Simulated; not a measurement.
# Rh2GdSi2, r2SCAN: a self-consistent calculation at fixed positions

Program: an electronic-structure code (development build), plane waves with its own PAW datasets. The cell is a known structure type with other elements put in, at an estimated volume. It was generated, and needn't be a real material.

## Input

Lengths are in Å, energies in eV and positions fractional. Keys for the starting density, mixing and convergence are left out.

```yaml
crystal:
  lattice:
    - [0.0, 4.00989698, 0.0]
    - [4.00989698, 0.0, 0.0]
    - [2.00494849, 2.00494849, -4.94159924]
  atoms:
    - { symbol: Rh, position: [0.75, 0.25, 0.5] }
    - { symbol: Rh, position: [0.25, 0.75, 0.5] }
    - { symbol: Gd, position: [0.0, 0.0, 0.0] }
    - { symbol: Si, position: [0.377, 0.377, 0.246] }
    - { symbol: Si, position: [0.623, 0.623, 0.754] }
kpoints:
  mp_grid: { grid: [5, 5, 4], shift: [0.5, 0.5, 0.0] }
magnetization:
  spin_polarized: false
scf:
  occupations: { method: fermi_dirac }
  lower_state_search: standard
hamiltonian:
  pseudopotentials: { kind: paw }
  xc: r2scan
basis:
  ecutwfc: 500
```

## Result

- Free energy: -23452.6077 eV per cell, -4690.5215 eV per atom (its zero depends on the PAW datasets)
- Energy extrapolated to zero smearing: -23452.5333 eV per cell
- Valence electrons: 60
- k-points at the start of the run: 33
- Spin: not polarised

Electrons near each atom are the smooth valence density's integral over a sphere (radii in Å: Rh 1.40, Gd 1.40, Si 1.40). The spheres may overlap, only waves up to 11 Å⁻¹ are summed, and the values aren't ionic charges.

| Atom | Electrons |
|---|---|
| Rh 1 | 16.69 |
| Rh 2 | 16.69 |
| Gd 3 | 15.89 |
| Si 4 | 4.01 |
| Si 5 | 4.01 |

Long-wave Fourier components of the smooth valence density, as its integral over the cell times exp(-iG·r), in electrons:

| h k l | d, Å | Re | Im |
|---|---|---|---|
| 0 0 1 | 4.942 | -14.0 | 0.00 |
| 0 1 0 | 3.716 | 9.83 | 0.00 |
| 0 1 1 | 3.716 | 9.83 | 0.00 |
| 1 0 0 | 3.716 | 9.83 | 0.00 |
| 1 0 1 | 3.716 | 9.83 | 0.00 |
| 1 1 1 | 2.835 | -8.63 | 0.00 |
| 1 -1 0 | 2.835 | -8.63 | 0.00 |
| 0 1 2 | 2.546 | 9.80 | 0.00 |
| 0 1 -1 | 2.546 | 9.81 | 0.00 |
| 1 0 2 | 2.546 | 9.80 | 0.00 |
| 1 0 -1 | 2.546 | 9.81 | 0.00 |
| 0 0 2 | 2.471 | 25.2 | 0.00 |
| 1 1 0 | 2.459 | 26.2 | 0.00 |
| 1 1 2 | 2.459 | 26.2 | 0.00 |

This state isn't known to be the ground state.
